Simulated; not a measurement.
# FReO6Ba2, PBE: a self-consistent calculation at fixed positions

Program: an electronic-structure code (development build), plane waves with its own PAW datasets. The cell is a known structure type with other elements put in, then strained and with its atoms displaced. It was generated, and needn't be a real material.

## Input

Lengths are in Å, energies in eV and positions fractional. Keys for the starting density, mixing and convergence are left out.

```yaml
crystal:
  lattice:
    - [0.007072, 4.081351, 4.08621]
    - [4.112221, -0.000963, 4.094246]
    - [4.103306, 4.080471, 0.007952]
  atoms:
    - { symbol: F, position: [0.518225, 0.497392, 0.487797] }
    - { symbol: Re, position: [0.990446, 0.993755, 0.011423] }
    - { symbol: O, position: [0.758931, 0.240277, 0.256416] }
    - { symbol: O, position: [0.260564, 0.755512, 0.245686] }
    - { symbol: O, position: [0.231925, 0.765354, 0.735986] }
    - { symbol: O, position: [0.736807, 0.252703, 0.752812] }
    - { symbol: O, position: [0.237569, 0.262315, 0.754294] }
    - { symbol: O, position: [0.740947, 0.761856, 0.250484] }
    - { symbol: Ba, position: [0.263529, 0.257274, 0.235457] }
    - { symbol: Ba, position: [0.745268, 0.765422, 0.746999] }
kpoints:
  mp_grid: { grid: [4, 4, 4], shift: [0.0, 0.0, 0.0] }
magnetization:
  spin_polarized: false
scf:
  occupations: { method: fermi_dirac }
  lower_state_search: "off"
hamiltonian:
  pseudopotentials: { kind: paw }
  xc: pbe
basis:
  ecutwfc: 420
```

## Result

- Free energy: -26976.4600 eV per cell, -2697.6460 eV per atom (its zero depends on the PAW datasets)
- Energy extrapolated to zero smearing: -26976.3765 eV per cell
- Valence electrons: 78
- k-points at the start of the run: 36
- Spin: not polarised

Electrons near each atom are the smooth valence density's integral over a sphere (radii in Å: F 0.96, Re 1.40, O 0.95, Ba 1.40). The spheres may overlap, only waves up to 11 Å⁻¹ are summed, and the values aren't ionic charges.

| Atom | Electrons |
|---|---|
| F 1 | 6.46 |
| Re 2 | 13.75 |
| O 3 | 5.55 |
| O 4 | 5.51 |
| O 5 | 5.52 |
| O 6 | 5.51 |
| O 7 | 5.50 |
| O 8 | 5.57 |
| Ba 9 | 7.38 |
| Ba 10 | 7.38 |

Long-wave Fourier components of the smooth valence density, as its integral over the cell times exp(-iG·r), in electrons:

| h k l | d, Å | Re | Im |
|---|---|---|---|
| 0 1 0 | 4.730 | 6.15 | 0.26 |
| 1 1 1 | 4.729 | 3.40 | 0.40 |
| 1 0 0 | 4.718 | 4.44 | 1.38 |
| 0 0 1 | 4.717 | 5.01 | -1.20 |
| 0 1 1 | 4.104 | 15.9 | -0.84 |
| 1 1 0 | 4.086 | 15.9 | 1.52 |
| 1 0 1 | 4.081 | 15.8 | 0.32 |
| 1 2 1 | 2.901 | 10.6 | 0.13 |
| 1 -1 0 | 2.895 | 10.6 | 0.32 |
| 1 1 2 | 2.893 | 10.7 | -0.76 |
| 1 0 -1 | 2.890 | 10.3 | -1.23 |
| 0 1 -1 | 2.888 | 10.4 | 0.17 |
| 2 1 1 | 2.888 | 10.4 | -0.28 |
| 0 2 1 | 2.476 | 0.36 | -0.41 |

This state isn't known to be the ground state.
